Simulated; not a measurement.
# Nd4Tl2As4, PBE: a self-consistent calculation at fixed positions

Program: an electronic-structure code (development build), plane waves with its own PAW datasets. The cell is a known structure type with other elements put in, at an estimated volume. It was generated, and needn't be a real material.

## Input

Lengths are in Å, energies in eV and positions fractional. Keys for the starting density, mixing and convergence are left out.

```yaml
crystal:
  lattice:
    - [4.41984888, 0.0, 0.0]
    - [2.20992444, -8.38187185, 0.0]
    - [0.0, 0.0, -7.46144363]
  atoms:
    - { symbol: Nd, position: [0.29783, 0.40434, 0.39366], spin: 3.0 }
    - { symbol: Nd, position: [0.70217, 0.59566, 0.89366], spin: 3.0 }
    - { symbol: Nd, position: [0.46614, 0.06772, 0.73382], spin: 3.0 }
    - { symbol: Nd, position: [0.53386, 0.93228, 0.23382], spin: 3.0 }
    - { symbol: Tl, position: [0.09655, 0.8069, 0.57503], spin: 0.0 }
    - { symbol: Tl, position: [0.90345, 0.1931, 0.07503], spin: 0.0 }
    - { symbol: As, position: [0.06326, 0.87348, 0.94136], spin: 0.0 }
    - { symbol: As, position: [0.93674, 0.12652, 0.44136], spin: 0.0 }
    - { symbol: As, position: [0.32336, 0.35328, 0.98021], spin: 0.0 }
    - { symbol: As, position: [0.67664, 0.64672, 0.48021], spin: 0.0 }
kpoints:
  mp_grid: { grid: [4, 2, 3], shift: [0.0, 0.0, 0.5] }
magnetization:
  spin_polarized: true
scf:
  occupations: { method: cold, width: 0.0432 }
hamiltonian:
  pseudopotentials: { kind: paw }
  xc: pbe
basis:
  ecutwfc: 420
```

## Result

- Free energy: -71643.5151 eV per cell, -7164.3515 eV per atom (its zero depends on the PAW datasets)
- Energy extrapolated to zero smearing: -71643.5156 eV per cell
- Valence electrons: 142
- k-points at the start of the run: 12
- Spin: collinear
- Total spin moment of the cell: about 15.6 μB

Electrons near each atom are the smooth valence density's integral over a sphere (radii in Å: Nd 1.40, Tl 1.40, As 1.40). The spheres may overlap, only waves up to 11 Å⁻¹ are summed, and the values aren't ionic charges. The spin moments are the program's own, from other spheres that don't overlap.

| Atom | Electrons | Spin moment, μB |
|---|---|---|
| Nd 1 | 11.56 | 3.57 |
| Nd 2 | 11.56 | 3.57 |
| Nd 3 | 11.61 | 3.51 |
| Nd 4 | 11.61 | 3.51 |
| Tl 5 | 11.48 | 0.01 |
| Tl 6 | 11.48 | 0.01 |
| As 7 | 14.10 | -0.03 |
| As 8 | 14.10 | -0.03 |
| As 9 | 14.16 | -0.04 |
| As 10 | 14.16 | -0.04 |

Long-wave Fourier components of the smooth valence density, as its integral over the cell times exp(-iG·r), in electrons:

| h k l | d, Å | Re | Im |
|---|---|---|---|
| 0 1 0 | 8.382 | 13.2 | 0.00 |
| 0 1 1 | 5.573 | -11.9 | -10.4 |
| 0 1 -1 | 5.573 | 11.9 | -10.4 |
| 1 0 0 | 4.274 | 3.26 | 0.00 |
| 1 1 0 | 4.274 | 3.27 | 0.00 |
| 0 2 0 | 4.191 | -2.10 | 0.00 |
| 0 0 2 | 3.731 | 36.7 | 20.3 |
| 1 0 1 | 3.708 | 3.75 | -7.38 |
| 1 0 -1 | 3.708 | -3.75 | -7.38 |
| 1 1 1 | 3.708 | -3.74 | 7.38 |
| 1 1 -1 | 3.708 | 3.74 | 7.38 |
| 0 2 1 | 3.654 | 5.86 | 22.5 |
| 0 2 -1 | 3.654 | -5.86 | 22.5 |
| 1 2 0 | 3.466 | 25.6 | 0.00 |

This state isn't known to be the ground state. An open f shell has many self-consistent states, and a run often ends in a higher one.
